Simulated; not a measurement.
# Ir3Zr3Hf3, r2SCANh: a self-consistent calculation at fixed positions

Program: an electronic-structure code (development build), plane waves with its own PAW datasets. The cell is a known structure type with other elements put in, at an estimated volume. It was generated, and needn't be a real material.

## Input

Lengths are in Å, energies in eV and positions fractional. Keys for the starting density, mixing and convergence are left out.

```yaml
crystal:
  lattice:
    - [7.039417, 0.0, 0.0]
    - [-3.519709, 6.096318, 0.0]
    - [0.0, 0.0, 3.52067]
  atoms:
    - { symbol: Ir, position: [0.0, 0.0, 0.5] }
    - { symbol: Zr, position: [0.602, 0.0, 0.5] }
    - { symbol: Zr, position: [0.398, 0.398, 0.5] }
    - { symbol: Zr, position: [0.0, 0.602, 0.5] }
    - { symbol: Hf, position: [0.265, 0.0, 0.0] }
    - { symbol: Hf, position: [0.735, 0.735, 0.0] }
    - { symbol: Hf, position: [0.0, 0.265, 0.0] }
    - { symbol: Ir, position: [0.3333, 0.6667, 0.0] }
    - { symbol: Ir, position: [0.6667, 0.3333, 0.0] }
kpoints:
  mp_grid: { grid: [2, 2, 3], shift: [0, 0, 0] }
magnetization:
  spin_polarized: false
scf:
  occupations: { method: gaussian, width: 0.056 }
hamiltonian:
  pseudopotentials: { kind: paw }
  xc: r2scanh
basis:
  ecutwfc: 500
```

## Result

The hybrid ran on the mesh above. Its free energy and density were then corrected to a 3×3×5 mesh, by adding the change that an r2SCAN run showed between the two meshes.

- Free energy: -95622.2805 eV per cell, -10624.6978 eV per atom (its zero depends on the PAW datasets)
- Valence electrons: 165
- k-points at the start of the run: 6
- Spin: not polarised

Electrons near each atom are the smooth valence density's integral over a sphere (radii in Å: Ir 1.40, Zr 1.40, Hf 1.40). The spheres may overlap, only waves up to 11 Å⁻¹ are summed, and the values aren't ionic charges.

| Atom | Electrons |
|---|---|
| Ir 1 | 16.78 |
| Zr 2 | 10.32 |
| Zr 3 | 10.31 |
| Zr 4 | 10.32 |
| Hf 5 | 24.55 |
| Hf 6 | 24.55 |
| Hf 7 | 24.55 |
| Ir 8 | 16.48 |
| Ir 9 | 16.48 |

Long-wave Fourier components of the smooth valence density, as its integral over the cell times exp(-iG·r), in electrons:

| h k l | d, Å | Re | Im |
|---|---|---|---|
| 1 0 0 | 6.096 | 12.9 | 0.00 |
| 0 1 0 | 6.096 | 12.9 | 0.00 |
| 1 -1 0 | 6.096 | 12.9 | 0.00 |
| 0 0 1 | 3.521 | 48.2 | 0.00 |
| 1 1 0 | 3.520 | 2.74 | -26.6 |
| 2 -1 0 | 3.520 | 2.74 | 26.6 |
| 1 -2 0 | 3.520 | 2.74 | -26.6 |
| 1 0 1 | 3.049 | -2.47 | 0.00 |
| 1 0 -1 | 3.049 | -2.47 | 0.00 |
| 0 1 1 | 3.049 | -2.47 | 0.00 |
| 0 1 -1 | 3.049 | -2.47 | 0.00 |
| 1 -1 1 | 3.049 | -2.48 | 0.00 |
| 1 -1 -1 | 3.049 | -2.48 | 0.00 |
| 2 0 0 | 3.048 | -7.47 | 0.00 |

This state isn't known to be the ground state.
